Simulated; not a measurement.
# Sn2S6Li4, r2SCAN with spin-orbit coupling: a self-consistent calculation at fixed positions

Program: an electronic-structure code (development build), plane waves with its own PAW datasets. The cell is a known structure type with other elements put in, at an estimated volume. It was generated, and needn't be a real material.

## Input

Lengths are in Å, energies in eV and positions fractional. Keys for the starting density, mixing and convergence are left out.

```yaml
crystal:
  lattice:
    - [0.0, 6.840408, 0.0]
    - [5.937008, -3.420204, 0.0]
    - [3.789956, 0.0, -6.317541]
  atoms:
    - { symbol: Sn, position: [0.15932, 0.4856, 0.8429] }
    - { symbol: Sn, position: [0.32628, 0.4856, 0.3429] }
    - { symbol: S, position: [0.18079, 0.20634, 0.7315] }
    - { symbol: S, position: [0.02555, 0.20634, 0.2315] }
    - { symbol: S, position: [0.53428, 0.86988, 0.7212] }
    - { symbol: S, position: [0.3356, 0.86988, 0.2212] }
    - { symbol: S, position: [0.85252, 0.53364, 0.7492] }
    - { symbol: S, position: [0.68112, 0.53364, 0.2492] }
    - { symbol: Li, position: [0.496, 0.122, 0.84] }
    - { symbol: Li, position: [0.626, 0.122, 0.34] }
    - { symbol: Li, position: [0.783, 0.744, 0.897] }
    - { symbol: Li, position: [0.961, 0.744, 0.397] }
kpoints:
  mp_grid: { grid: [3, 4, 3], shift: [0.0, 0.5, 0.0] }
magnetization:
  noncollinear: true
  spin_orbit: true
scf:
  occupations: { method: fermi_dirac }
hamiltonian:
  pseudopotentials: { kind: paw_fr }
  xc: r2scan
basis:
  ecutwfc: 500
```

## Result

- Free energy: -18322.9710 eV per cell, -1526.9142 eV per atom (its zero depends on the PAW datasets)
- Energy extrapolated to zero smearing: -18322.9710 eV per cell
- Valence electrons: 76
- k-points at the start of the run: 18
- Spin: spinor wavefunctions, with every site's spin moment under 0.01 μB

Electrons near each atom are the smooth valence density's integral over a sphere (radii in Å: Sn 1.40, S 1.32, Li 1.40). The spheres may overlap, only waves up to 11 Å⁻¹ are summed, and the values aren't ionic charges.

| Atom | Electrons |
|---|---|
| Sn 1 | 12.38 |
| Sn 2 | 12.38 |
| S 3 | 5.38 |
| S 4 | 5.38 |
| S 5 | 5.41 |
| S 6 | 5.41 |
| S 7 | 5.45 |
| S 8 | 5.45 |
| Li 9 | 2.87 |
| Li 10 | 2.87 |
| Li 11 | 3.01 |
| Li 12 | 3.01 |

Long-wave Fourier components of the smooth valence density, as its integral over the cell times exp(-iG·r), in electrons:

| h k l | d, Å | Re | Im |
|---|---|---|---|
| 1 0 0 | 5.678 | -0.05 | -15.1 |
| 1 -1 0 | 5.678 | -0.05 | 15.1 |
| 0 1 0 | 5.091 | -19.1 | -0.54 |
| 1 0 1 | 4.995 | 3.88 | 7.81 |
| 1 -1 -1 | 4.995 | -3.88 | 7.81 |
| 1 0 -1 | 3.725 | 4.87 | -6.15 |
| 1 -1 1 | 3.725 | -4.87 | -6.15 |
| 0 1 2 | 3.656 | 7.02 | -13.4 |
| 1 1 1 | 3.425 | -6.67 | -21.7 |
| 1 -2 -1 | 3.425 | 6.67 | -21.7 |
| 2 -1 0 | 3.420 | 22.2 | 0.00 |
| 1 0 2 | 3.174 | 9.88 | 6.02 |
| 1 -1 -2 | 3.174 | 9.88 | -6.02 |
| 0 0 2 | 3.159 | -24.1 | 19.1 |

This state isn't known to be the ground state.
